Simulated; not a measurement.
# NdDy3, PBE: a self-consistent calculation at fixed positions

Program: an electronic-structure code (development build), plane waves with its own PAW datasets. The cell is a known structure type with other elements put in, at an estimated volume. It was generated, and needn't be a real material.

## Input

Lengths are in Å, energies in eV and positions fractional. Keys for the starting density, mixing and convergence are left out.

```yaml
crystal:
  lattice:
    - [4.726209, 0.0, 0.0]
    - [0.0, 4.726209, 0.0]
    - [0.0, 0.0, 4.726209]
  atoms:
    - { symbol: Nd, position: [0.0, 0.0, 0.0] }
    - { symbol: Dy, position: [0.0, 0.5, 0.5] }
    - { symbol: Dy, position: [0.5, 0.0, 0.5] }
    - { symbol: Dy, position: [0.5, 0.5, 0.0] }
kpoints:
  mp_grid: { grid: [4, 4, 4], shift: [0.5, 0.5, 0.5] }
magnetization:
  spin_polarized: false
scf:
  occupations: { method: fermi_dirac }
  lower_state_search: "off"
hamiltonian:
  pseudopotentials: { kind: paw }
  xc: pbe
basis:
  ecutwfc: 420
```

## Result

- Free energy: -39134.7833 eV per cell, -9783.6958 eV per atom (its zero depends on the PAW datasets)
- Energy extrapolated to zero smearing: -39133.5871 eV per cell
- Valence electrons: 74
- k-points at the start of the run: 4
- Spin: not polarised

Electrons near each atom are the smooth valence density's integral over a sphere (radii in Å: Nd 1.40, Dy 1.40). The spheres may overlap, only waves up to 11 Å⁻¹ are summed, and the values aren't ionic charges.

| Atom | Electrons |
|---|---|
| Nd 1 | 11.76 |
| Dy 2 | 18.09 |
| Dy 3 | 18.09 |
| Dy 4 | 18.09 |

Long-wave Fourier components of the smooth valence density, as its integral over the cell times exp(-iG·r), in electrons:

| h k l | d, Å | Re | Im |
|---|---|---|---|
| 0 0 1 | 4.726 | -6.19 | 0.00 |
| 0 1 0 | 4.726 | -6.19 | 0.00 |
| 1 0 0 | 4.726 | -6.19 | 0.00 |
| 0 1 1 | 3.342 | -6.20 | 0.00 |
| 0 1 -1 | 3.342 | -6.20 | 0.00 |
| 1 0 1 | 3.342 | -6.20 | 0.00 |
| 1 0 -1 | 3.342 | -6.20 | 0.00 |
| 1 1 0 | 3.342 | -6.20 | 0.00 |
| 1 -1 0 | 3.342 | -6.20 | 0.00 |
| 1 1 1 | 2.729 | 41.0 | 0.00 |
| 1 1 -1 | 2.729 | 41.0 | 0.00 |
| 1 -1 1 | 2.729 | 41.0 | 0.00 |
| 1 -1 -1 | 2.729 | 41.0 | 0.00 |
| 0 0 2 | 2.363 | 35.7 | 0.00 |

This state isn't known to be the ground state.
